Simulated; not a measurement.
# C2GeCl6, PBE: a self-consistent calculation at fixed positions

Program: an electronic-structure code (development build), plane waves with its own PAW datasets. The cell is a known structure type with other elements put in, then strained and with its atoms displaced. It was generated, and needn't be a real material.

## Input

Lengths are in Å, energies in eV and positions fractional. Keys for the starting density, mixing and convergence are left out.

```yaml
crystal:
  lattice:
    - [-0.028023, 4.538622, 4.555971]
    - [4.621401, -0.018759, 4.546707]
    - [4.592523, 4.50048, 0.010119]
  atoms:
    - { symbol: C, position: [0.280391, 0.263679, 0.238674] }
    - { symbol: C, position: [0.752947, 0.775926, 0.764475] }
    - { symbol: Ge, position: [0.006554, 0.026188, 0.99825] }
    - { symbol: Cl, position: [0.781641, 0.223245, 0.211512] }
    - { symbol: Cl, position: [0.242412, 0.803226, 0.18667] }
    - { symbol: Cl, position: [0.207966, 0.806264, 0.75429] }
    - { symbol: Cl, position: [0.776469, 0.198956, 0.798368] }
    - { symbol: Cl, position: [0.236862, 0.278062, 0.723079] }
    - { symbol: Cl, position: [0.786495, 0.731575, 0.229863] }
kpoints:
  mp_grid: { grid: [4, 4, 4], shift: [0.5, 0.5, 0.5] }
magnetization:
  spin_polarized: false
scf:
  occupations: { method: fermi_dirac }
  lower_state_search: "off"
hamiltonian:
  pseudopotentials: { kind: paw }
  xc: pbe
basis:
  ecutwfc: 420
```

## Result

- Free energy: -11258.2755 eV per cell, -1250.9195 eV per atom (its zero depends on the PAW datasets)
- Energy extrapolated to zero smearing: -11258.1120 eV per cell
- Valence electrons: 64
- k-points at the start of the run: 32
- Spin: not polarised

Electrons near each atom are the smooth valence density's integral over a sphere (radii in Å: C 1.06, Ge 1.40, Cl 1.28). The spheres may overlap, only waves up to 11 Å⁻¹ are summed, and the values aren't ionic charges.

| Atom | Electrons |
|---|---|
| C 1 | 2.75 |
| C 2 | 2.75 |
| Ge 3 | 15.08 |
| Cl 4 | 6.51 |
| Cl 5 | 6.47 |
| Cl 6 | 6.26 |
| Cl 7 | 6.43 |
| Cl 8 | 6.22 |
| Cl 9 | 6.15 |

Long-wave Fourier components of the smooth valence density, as its integral over the cell times exp(-iG·r), in electrons:

| h k l | d, Å | Re | Im |
|---|---|---|---|
| 1 0 0 | 5.300 | 16.9 | -0.56 |
| 0 1 0 | 5.285 | 16.9 | -2.19 |
| 1 1 1 | 5.257 | 15.2 | -2.12 |
| 0 0 1 | 5.241 | 17.5 | 0.45 |
| 0 1 1 | 4.621 | 16.7 | 0.47 |
| 1 1 0 | 4.546 | 15.5 | -1.26 |
| 1 0 1 | 4.529 | 16.7 | 2.58 |
| 1 -1 0 | 3.255 | 7.77 | 0.53 |
| 1 2 1 | 3.241 | 6.18 | -5.10 |
| 1 0 -1 | 3.240 | 6.98 | 0.53 |
| 2 1 1 | 3.215 | 6.32 | -2.42 |
| 1 1 2 | 3.214 | 7.39 | -2.77 |
| 0 1 -1 | 3.202 | 8.08 | -2.04 |
| 1 -1 -1 | 2.788 | 8.39 | 0.57 |

This state isn't known to be the ground state.
